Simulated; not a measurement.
# VF3Na, PBE +U with spin-orbit coupling: a self-consistent calculation at fixed positions

Program: an electronic-structure code (development build), plane waves with its own PAW datasets. The cell is a known structure type with other elements put in, at an estimated volume, with no exact symmetry. It was generated, and needn't be a real material.

## Input

Lengths are in Å, energies in eV and positions fractional. Keys for the starting density, mixing and convergence are left out.

```yaml
crystal:
  lattice:
    - [4.29160505, 0.0, 0.0]
    - [0.0, 4.29160505, 0.0]
    - [0.0, 0.0, 4.29160505]
  atoms:
    - { symbol: V, position: [0.020325195, 0.021934542, 0.018409096] }
    - { symbol: F, position: [0.494074519, 0.990359211, 0.985308186] }
    - { symbol: F, position: [0.992281461, 0.49373757, 0.035161959] }
    - { symbol: F, position: [0.006662339, 0.006863345, 0.498867407] }
    - { symbol: Na, position: [0.479328905, 0.496948653, 0.482382357] }
kpoints:
  mp_grid: { grid: [4, 4, 4], shift: [0.5, 0.5, 0.5] }
magnetization:
  noncollinear: true
  spin_orbit: true
scf:
  occupations: { method: fermi_dirac }
hamiltonian:
  pseudopotentials: { kind: paw_fr }
  xc: pbe
  hubbard:
    projectors: all-electron-ortho-atomic
    sites: [{ species: V, l: d, u_eff: 6.07 }]
basis:
  ecutwfc: 420
```

## Result

- Free energy: -6823.0846 eV per cell, -1364.6169 eV per atom (its zero depends on the PAW datasets)
- Energy extrapolated to zero smearing: -6823.0357 eV per cell
- Valence electrons: 43
- k-points at the start of the run: 32
- Spin: spinor wavefunctions, with every site's spin moment under 0.01 μB

Electrons near each atom are the smooth valence density's integral over a sphere (radii in Å: V 1.40, F 0.96, Na 1.40). The spheres may overlap, only waves up to 11 Å⁻¹ are summed, and the values aren't ionic charges.

| Atom | Electrons |
|---|---|
| V 1 | 12.01 |
| F 2 | 6.71 |
| F 3 | 6.71 |
| F 4 | 6.71 |
| Na 5 | 8.06 |

Eigenvalues of the Hubbard occupation matrices (spin and orbital together):

- V 1 3d: 0.03 0.03 0.08 0.08 0.08 0.08 0.53 0.53 1.00 1.00

Long-wave Fourier components of the smooth valence density, as its integral over the cell times exp(-iG·r), in electrons:

| h k l | d, Å | Re | Im |
|---|---|---|---|
| 0 0 1 | 4.292 | 8.76 | -2.84 |
| 0 1 0 | 4.292 | 8.86 | -1.66 |
| 1 0 0 | 4.292 | 8.92 | -2.44 |
| 0 1 1 | 3.035 | 9.17 | 0.80 |
| 0 1 -1 | 3.035 | 9.62 | -2.14 |
| 1 0 1 | 3.035 | 8.97 | -1.93 |
| 1 0 -1 | 3.035 | 9.28 | 2.09 |
| 1 1 0 | 3.035 | 9.10 | -2.74 |
| 1 -1 0 | 3.035 | 9.42 | 0.91 |
| 1 1 1 | 2.478 | -13.7 | -4.19 |
| 1 1 -1 | 2.478 | -13.3 | -2.39 |
| 1 -1 1 | 2.478 | -13.3 | -1.47 |
| 1 -1 -1 | 2.478 | -13.4 | 0.40 |
| 0 0 2 | 2.146 | 24.0 | -1.18 |

A later search on this cell and these settings reached a lower state, so the state above isn't the ground state.
